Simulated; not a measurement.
# P8Si4Mg4, a composed functional: a self-consistent calculation at fixed positions

Program: an electronic-structure code (development build), plane waves with its own PAW datasets. The cell is a slab in vacuum. It was generated, and needn't be a real material.

## Input

Lengths are in Å, energies in eV and positions fractional. Keys for the starting density, mixing and convergence are left out.

```yaml
crystal:
  lattice:
    - [5.903185, 0.0, 0.0]
    - [2.924524, 5.780432, 0.0]
    - [0.0, 0.0, 21.117714]
  atoms:
    - { symbol: P, position: [0.949942, 0.555766, 0.125923] }
    - { symbol: P, position: [0.701789, 0.033803, 0.366117] }
    - { symbol: P, position: [0.695128, 0.096428, 0.176141] }
    - { symbol: P, position: [0.426613, 0.629707, 0.41952] }
    - { symbol: P, position: [0.367685, 0.694981, 0.227592] }
    - { symbol: P, position: [0.096326, 0.247429, 0.472578] }
    - { symbol: P, position: [0.261841, 0.870406, 0.044797] }
    - { symbol: P, position: [0.981546, 0.367336, 0.298614] }
    - { symbol: Si, position: [0.7697, 0.419646, 0.20565] }
    - { symbol: Si, position: [0.442353, 0.975157, 0.454211] }
    - { symbol: Si, position: [0.098033, 0.791113, 0.144708] }
    - { symbol: Si, position: [0.778922, 0.31916, 0.395293] }
    - { symbol: Mg, position: [0.739602, 0.521581, 0.018225] }
    - { symbol: Mg, position: [0.432424, 0.089587, 0.263691] }
    - { symbol: Mg, position: [0.407108, 0.146658, 0.081207] }
    - { symbol: Mg, position: [0.145284, 0.675415, 0.328025] }
kpoints:
  mp_grid: { grid: [4, 3, 1], shift: [0.5, 0.0, 0.0] }
magnetization:
  spin_polarized: false
scf:
  occupations: { method: fermi_dirac }
  lower_state_search: "off"
hamiltonian:
  pseudopotentials: { kind: paw }
  xc: { exchange: r2scan, correlation: pbesol }
basis:
  ecutwfc: 500
```

## Result

- Free energy: -16372.4487 eV per cell, -1023.2780 eV per atom (its zero depends on the PAW datasets)
- Energy extrapolated to zero smearing: -16372.3566 eV per cell
- Valence electrons: 96
- k-points at the start of the run: 6
- Spin: not polarised

Electrons near each atom are the smooth valence density's integral over a sphere (radii in Å: P 1.39, Si 1.40, Mg 1.40). The spheres may overlap, only waves up to 11 Å⁻¹ are summed, and the values aren't ionic charges.

| Atom | Electrons |
|---|---|
| P 1 | 4.73 |
| P 2 | 4.57 |
| P 3 | 4.61 |
| P 4 | 4.57 |
| P 5 | 4.71 |
| P 6 | 4.59 |
| P 7 | 4.35 |
| P 8 | 4.62 |
| Si 9 | 3.44 |
| Si 10 | 3.31 |
| Si 11 | 3.57 |
| Si 12 | 3.54 |
| Mg 13 | 8.62 |
| Mg 14 | 8.94 |
| Mg 15 | 8.84 |
| Mg 16 | 8.93 |

Long-wave Fourier components of the smooth valence density, as its integral over the cell times exp(-iG·r), in electrons:

| h k l | d, Å | Re | Im |
|---|---|---|---|
| 0 0 1 | 21.118 | 6.62 | -60.5 |
| 0 0 2 | 10.559 | -1.34 | -0.20 |
| 0 0 3 | 7.039 | 11.0 | -14.5 |
| 0 1 0 | 5.780 | -0.45 | -2.31 |
| 0 1 1 | 5.575 | -3.33 | -1.89 |
| 0 1 -1 | 5.575 | -1.72 | 3.18 |
| 0 0 4 | 5.279 | 5.05 | -11.8 |
| 1 0 0 | 5.267 | -7.78 | -5.88 |
| 1 1 0 | 5.247 | -8.41 | -4.35 |
| 1 0 1 | 5.111 | -10.8 | 10.6 |
| 1 0 -1 | 5.111 | 1.73 | 1.08 |
| 1 1 1 | 5.093 | -0.09 | -0.73 |
| 1 1 -1 | 5.093 | -12.0 | -10.6 |
| 0 1 2 | 5.070 | -9.17 | -4.77 |

This state isn't known to be the ground state.
